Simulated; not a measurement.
# AgCl, PBE: a self-consistent calculation at fixed positions

Program: an electronic-structure code (development build), plane waves with its own PAW datasets. The cell matches entry 9008597 of the Crystallography Open Database, at 1.091 times its volume per atom.

## Input

Lengths are in Å, energies in eV and positions fractional. Keys for the starting density, mixing and convergence are left out.

```yaml
crystal:
  lattice:
    - [0.0, 2.815238, 2.815238]
    - [2.815238, 0.0, 2.815238]
    - [2.815238, 2.815238, 0.0]
  atoms:
    - { symbol: Ag, position: [0.5, 0.5, 0.5] }
    - { symbol: Cl, position: [0.0, 0.0, 0.0] }
kpoints:
  mp_grid: { grid: [6, 6, 6], shift: [0.0, 0.0, 0.0] }
magnetization:
  spin_polarized: false
scf:
  occupations: { method: fermi_dirac }
  lower_state_search: "off"
hamiltonian:
  pseudopotentials: { kind: paw }
  xc: pbe
basis:
  ecutwfc: 420
```

## Result

- Free energy: -8670.8977 eV per cell, -4335.4488 eV per atom (its zero depends on the PAW datasets)
- Energy extrapolated to zero smearing: -8670.8974 eV per cell
- Valence electrons: 26
- k-points at the start of the run: 16
- Spin: not polarised

Electrons near each atom are the smooth valence density's integral over a sphere (radii in Å: Ag 1.40, Cl 1.28). The spheres may overlap, only waves up to 11 Å⁻¹ are summed, and the values aren't ionic charges.

| Atom | Electrons |
|---|---|
| Ag 1 | 17.82 |
| Cl 2 | 6.17 |

Long-wave Fourier components of the smooth valence density, as its integral over the cell times exp(-iG·r), in electrons:

| h k l | d, Å | Re | Im |
|---|---|---|---|
| 0 0 1 | 3.251 | -9.47 | 0.00 |
| 0 1 0 | 3.251 | -9.47 | 0.00 |
| 1 0 0 | 3.251 | -9.47 | 0.00 |
| 1 1 1 | 3.251 | -9.47 | 0.00 |
| 0 1 1 | 2.815 | 15.3 | 0.00 |
| 1 0 1 | 2.815 | 15.3 | 0.00 |
| 1 1 0 | 2.815 | 15.3 | 0.00 |
| 0 1 -1 | 1.991 | 9.77 | 0.00 |
| 1 0 -1 | 1.991 | 9.77 | 0.00 |
| 1 1 2 | 1.991 | 9.77 | 0.00 |
| 1 2 1 | 1.991 | 9.77 | 0.00 |
| 1 -1 0 | 1.991 | 9.77 | 0.00 |
| 2 1 1 | 1.991 | 9.77 | 0.00 |
| 0 1 2 | 1.698 | -5.91 | 0.00 |

This state isn't known to be the ground state.
